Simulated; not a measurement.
# InAsO4, a composed functional: a self-consistent calculation at fixed positions

Program: an electronic-structure code (development build), plane waves with its own PAW datasets. The cell is a known structure type with other elements put in, then strained and with its atoms displaced. It was generated, and needn't be a real material.

## Input

Lengths are in Å, energies in eV and positions fractional. Keys for the starting density, mixing and convergence are left out.

```yaml
crystal:
  lattice:
    - [-2.374822, 2.478385, 3.544009]
    - [2.390928, -2.553689, 3.611465]
    - [2.558266, 2.737133, -3.599579]
  atoms:
    - { symbol: In, position: [0.008015, 0.999302, 0.998052] }
    - { symbol: As, position: [0.231293, 0.762121, 0.507341] }
    - { symbol: O, position: [0.401818, 0.340674, 0.528666] }
    - { symbol: O, position: [0.675558, 0.158362, 0.033347] }
    - { symbol: O, position: [0.862012, 0.89102, 0.497746] }
    - { symbol: O, position: [0.083972, 0.62123, 0.961905] }
kpoints:
  mp_grid: { grid: [4, 5, 5], shift: [0.0, 0.5, 0.5] }
magnetization:
  spin_polarized: false
scf:
  occupations: { method: fermi_dirac }
  lower_state_search: "off"
hamiltonian:
  pseudopotentials: { kind: paw }
  xc:
    exchange: { pbe: { weight: 1.0, kappa: 0.721, mu: 0.1281 } }
    correlation: lda
basis:
  ecutwfc: 420
```

## Result

- Free energy: -12682.1694 eV per cell, -2113.6949 eV per atom (its zero depends on the PAW datasets)
- Energy extrapolated to zero smearing: -12682.0990 eV per cell
- Valence electrons: 52
- k-points at the start of the run: 51
- Spin: not polarised

Electrons near each atom are the smooth valence density's integral over a sphere (radii in Å: In 1.40, As 1.40, O 0.95). The spheres may overlap, only waves up to 11 Å⁻¹ are summed, and the values aren't ionic charges.

| Atom | Electrons |
|---|---|
| In 1 | 12.37 |
| As 2 | 13.76 |
| O 3 | 5.38 |
| O 4 | 5.55 |
| O 5 | 5.54 |
| O 6 | 5.55 |

Long-wave Fourier components of the smooth valence density, as its integral over the cell times exp(-iG·r), in electrons:

| h k l | d, Å | Re | Im |
|---|---|---|---|
| 0 1 -1 | 4.252 | 7.79 | -9.38 |
| 1 0 0 | 4.166 | 11.9 | -8.93 |
| 0 1 0 | 4.076 | 10.3 | 9.57 |
| 1 0 -1 | 4.054 | 7.91 | 10.9 |
| 0 0 1 | 3.719 | -2.29 | 1.58 |
| 1 1 -1 | 3.577 | -0.01 | -1.50 |
| 1 -1 0 | 3.460 | -2.33 | -4.01 |
| 1 -1 1 | 2.602 | 0.77 | 1.79 |
| 1 1 -2 | 2.592 | 15.4 | 16.2 |
| 1 1 0 | 2.564 | 16.3 | 15.1 |
| 0 2 -1 | 2.510 | 15.0 | -15.4 |
| 1 -1 -1 | 2.470 | -0.34 | 1.37 |
| 2 0 -1 | 2.465 | 14.0 | -12.9 |
| 0 1 -2 | 2.265 | 9.21 | 8.21 |

This state isn't known to be the ground state.
